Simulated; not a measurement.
# CrZnSb, a composed functional: a self-consistent calculation at fixed positions

Program: an electronic-structure code (development build), plane waves with its own PAW datasets. The cell is a known structure type with other elements put in, then strained and with its atoms displaced. It was generated, and needn't be a real material.

## Input

Lengths are in Å, energies in eV and positions fractional. Keys for the starting density, mixing and convergence are left out.

```yaml
crystal:
  lattice:
    - [0.031547, 3.089883, 3.137768]
    - [3.03195, 0.022484, 3.14683]
    - [2.956312, 3.023308, 0.098122]
  atoms:
    - { symbol: Cr, position: [0.475233, 0.486626, 0.525586] }
    - { symbol: Zn, position: [0.279427, 0.201759, 0.227483] }
    - { symbol: Sb, position: [0.877652, 0.986558, 0.045955] }
kpoints:
  mp_grid: { grid: [5, 5, 5], shift: [0.0, 0.0, 0.0] }
magnetization:
  spin_polarized: false
scf:
  occupations: { method: tetrahedron }
  lower_state_search: "off"
hamiltonian:
  pseudopotentials: { kind: paw }
  xc: { exchange: { b88: 0.52, rpbe: 0.48 }, correlation: pbesol }
basis:
  ecutwfc: 420
```

## Result

- Free energy: -13224.2306 eV per cell, -4408.0769 eV per atom (its zero depends on the PAW datasets)
- Valence electrons: 41
- k-points at the start of the run: 63
- Spin: not polarised

Electrons near each atom are the smooth valence density's integral over a sphere (radii in Å: Cr 1.40, Zn 1.40, Sb 1.40). The spheres may overlap, only waves up to 11 Å⁻¹ are summed, and the values aren't ionic charges.

| Atom | Electrons |
|---|---|
| Cr 1 | 13.22 |
| Zn 2 | 12.02 |
| Sb 3 | 13.44 |

Long-wave Fourier components of the smooth valence density, as its integral over the cell times exp(-iG·r), in electrons:

| h k l | d, Å | Re | Im |
|---|---|---|---|
| 1 1 1 | 3.564 | -4.21 | 13.5 |
| 0 1 0 | 3.533 | 2.43 | -8.76 |
| 1 0 0 | 3.516 | -4.78 | -3.56 |
| 0 0 1 | 3.416 | 0.65 | -10.1 |
| 1 1 0 | 3.091 | 6.75 | 8.10 |
| 1 0 1 | 3.044 | 8.94 | 4.44 |
| 0 1 1 | 2.977 | 10.4 | -6.18 |
| 2 1 1 | 2.201 | 15.5 | 8.50 |
| 1 2 1 | 2.183 | 18.1 | 8.72 |
| 1 -1 0 | 2.145 | 18.0 | 1.32 |
| 0 1 -1 | 2.138 | 19.3 | 5.09 |
| 1 1 2 | 2.112 | 19.1 | 3.70 |
| 1 0 -1 | 2.107 | 16.0 | 5.41 |
| 2 2 1 | 1.886 | -2.94 | -2.18 |

This state isn't known to be the ground state.
